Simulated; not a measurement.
# C4Pt2Rb4, a composed functional: a self-consistent calculation at fixed positions

Program: an electronic-structure code (development build), plane waves with its own PAW datasets. The cell is a known structure type with other elements put in, at an estimated volume, with no exact symmetry. It was generated, and needn't be a real material.

## Input

Lengths are in Å, energies in eV and positions fractional. Keys for the starting density, mixing and convergence are left out.

```yaml
crystal:
  lattice:
    - [5.42151398, -0.00102811, 0.00228344]
    - [-2.7094254, 4.69750383, 5.27182976]
    - [2.71386908, -4.7007366, 5.27699048]
  atoms:
    - { symbol: C, position: [0.993412, 0.188484, 0.187617] }
    - { symbol: C, position: [0.004889, 0.688236, 0.690623] }
    - { symbol: C, position: [0.996234, 0.302943, 0.311565] }
    - { symbol: C, position: [0.00565, 0.814939, 0.812403] }
    - { symbol: Pt, position: [0.989943, 0.000347, 0.007302] }
    - { symbol: Pt, position: [0.001823, 0.503416, 0.497209] }
    - { symbol: Rb, position: [0.329283, 0.966061, 0.300797] }
    - { symbol: Rb, position: [0.338229, 0.470391, 0.803017] }
    - { symbol: Rb, position: [0.660155, 0.525247, 0.187867] }
    - { symbol: Rb, position: [0.667034, 0.026979, 0.698029] }
kpoints:
  mp_grid: { grid: [4, 3, 3], shift: [0.0, 0.5, 0.5] }
magnetization:
  spin_polarized: false
scf:
  occupations: { method: methfessel_paxton, width: 0.0242 }
  lower_state_search: "off"
hamiltonian:
  pseudopotentials: { kind: paw }
  xc: { exchange: { rpw86: 0.78, rpbe: 0.22 }, correlation: pbe }
basis:
  ecutwfc: 420
```

## Result

- Free energy: -39381.1380 eV per cell, -3938.1138 eV per atom (its zero depends on the PAW datasets)
- Energy extrapolated to zero smearing: -39381.1380 eV per cell
- Valence electrons: 88
- k-points at the start of the run: 19
- Spin: not polarised

Electrons near each atom are the smooth valence density's integral over a sphere (radii in Å: C 1.06, Pt 1.40, Rb 1.40). The spheres may overlap, only waves up to 11 Å⁻¹ are summed, and the values aren't ionic charges.

| Atom | Electrons |
|---|---|
| C 1 | 4.39 |
| C 2 | 4.21 |
| C 3 | 4.31 |
| C 4 | 4.21 |
| Pt 5 | 17.26 |
| Pt 6 | 17.17 |
| Rb 7 | 7.47 |
| Rb 8 | 7.47 |
| Rb 9 | 7.47 |
| Rb 10 | 7.47 |

Long-wave Fourier components of the smooth valence density, as its integral over the cell times exp(-iG·r), in electrons:

| h k l | d, Å | Re | Im |
|---|---|---|---|
| 0 0 1 | 7.019 | 0.60 | -0.90 |
| 0 1 0 | 7.015 | 0.20 | 0.34 |
| 0 1 1 | 5.274 | 16.4 | -0.99 |
| 1 0 1 | 4.824 | -0.39 | 0.33 |
| 1 -1 0 | 4.820 | 0.08 | 0.94 |
| 0 1 -1 | 4.699 | 29.9 | 0.21 |
| 1 -1 1 | 4.697 | 30.1 | 0.46 |
| 1 0 0 | 4.695 | 29.6 | 0.65 |
| 0 0 2 | 3.510 | 1.34 | -1.13 |
| 1 0 2 | 3.509 | 35.6 | 0.77 |
| 1 1 1 | 3.508 | 1.55 | -0.69 |
| 0 2 0 | 3.507 | 35.4 | -0.07 |
| 1 -1 -1 | 3.506 | 35.3 | 0.85 |
| 1 -2 0 | 3.506 | 1.06 | 1.79 |

This state isn't known to be the ground state.
